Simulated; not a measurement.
# O6CaBa2, a composed functional: a self-consistent calculation at fixed positions

Program: an electronic-structure code (development build), plane waves with its own PAW datasets. The cell is a crystal's, with a point defect. It was generated, and needn't be a real material.

## Input

Lengths are in Å, energies in eV and positions fractional. Keys for the starting density, mixing and convergence are left out.

```yaml
crystal:
  lattice:
    - [0.009035, 5.931969, -0.05802]
    - [5.986301, 0.009035, -0.019014]
    - [3.01113, 3.011581, -4.255621]
  atoms:
    - { symbol: O, position: [0.264927, 0.160305, 0.063972] }
    - { symbol: O, position: [0.173431, 0.687918, 0.001279] }
    - { symbol: O, position: [0.738435, 0.789534, 0.978233] }
    - { symbol: O, position: [0.766408, 0.290877, 0.964069] }
    - { symbol: Ca, position: [0.497261, 0.54544, 0.986935] }
    - { symbol: Ba, position: [0.772054, 0.266132, 0.432026] }
    - { symbol: Ba, position: [0.259019, 0.757995, 0.456716] }
    - { symbol: O, position: [0.268449, 0.242041, 0.504632] }
    - { symbol: O, position: [0.789764, 0.837982, 0.347084] }
kpoints:
  mp_grid: { grid: [4, 4, 4], shift: [0.5, 0.0, 0.0] }
magnetization:
  spin_polarized: false
scf:
  occupations: { method: fermi_dirac, width: 0.0463 }
  lower_state_search: "off"
hamiltonian:
  pseudopotentials: { kind: paw }
  xc: { exchange: { rpw86: 0.62, pbe: 0.38 }, correlation: pbe }
total_charge: -1
basis:
  ecutwfc: 420
```

## Result

- Free energy: -17210.7210 eV per cell, -1912.3023 eV per atom (its zero depends on the PAW datasets)
- Energy extrapolated to zero smearing: -17210.6565 eV per cell
- Valence electrons: 67
- k-points at the start of the run: 32
- Spin: not polarised

Electrons near each atom are the smooth valence density's integral over a sphere (radii in Å: O 0.95, Ca 1.40, Ba 1.40). The spheres may overlap, only waves up to 11 Å⁻¹ are summed, and the values aren't ionic charges.

| Atom | Electrons |
|---|---|
| O 1 | 5.44 |
| O 2 | 5.52 |
| O 3 | 5.48 |
| O 4 | 5.42 |
| Ca 5 | 9.19 |
| Ba 6 | 7.43 |
| Ba 7 | 7.46 |
| O 8 | 5.43 |
| O 9 | 5.33 |

Long-wave Fourier components of the smooth valence density, as its integral over the cell times exp(-iG·r), in electrons:

| h k l | d, Å | Re | Im |
|---|---|---|---|
| 1 0 1 | 4.896 | -4.73 | 1.80 |
| 0 1 1 | 4.896 | -6.83 | 1.60 |
| 0 1 0 | 4.867 | -3.73 | 1.77 |
| 1 0 0 | 4.807 | -4.19 | 0.15 |
| 1 1 1 | 4.220 | 4.71 | 0.21 |
| 0 0 1 | 4.216 | 9.07 | -7.50 |
| 1 -1 0 | 4.207 | 4.67 | 0.22 |
| 1 1 2 | 3.010 | 4.02 | 4.28 |
| 0 2 1 | 2.993 | 5.65 | -4.89 |
| 1 -1 1 | 2.992 | 3.64 | -2.96 |
| 2 0 1 | 2.966 | 5.50 | -0.04 |
| 1 -1 -1 | 2.964 | 3.71 | 1.66 |
| 1 1 0 | 2.956 | 3.24 | 1.40 |
| 1 2 2 | 2.561 | -7.77 | -0.10 |

This state isn't known to be the ground state.
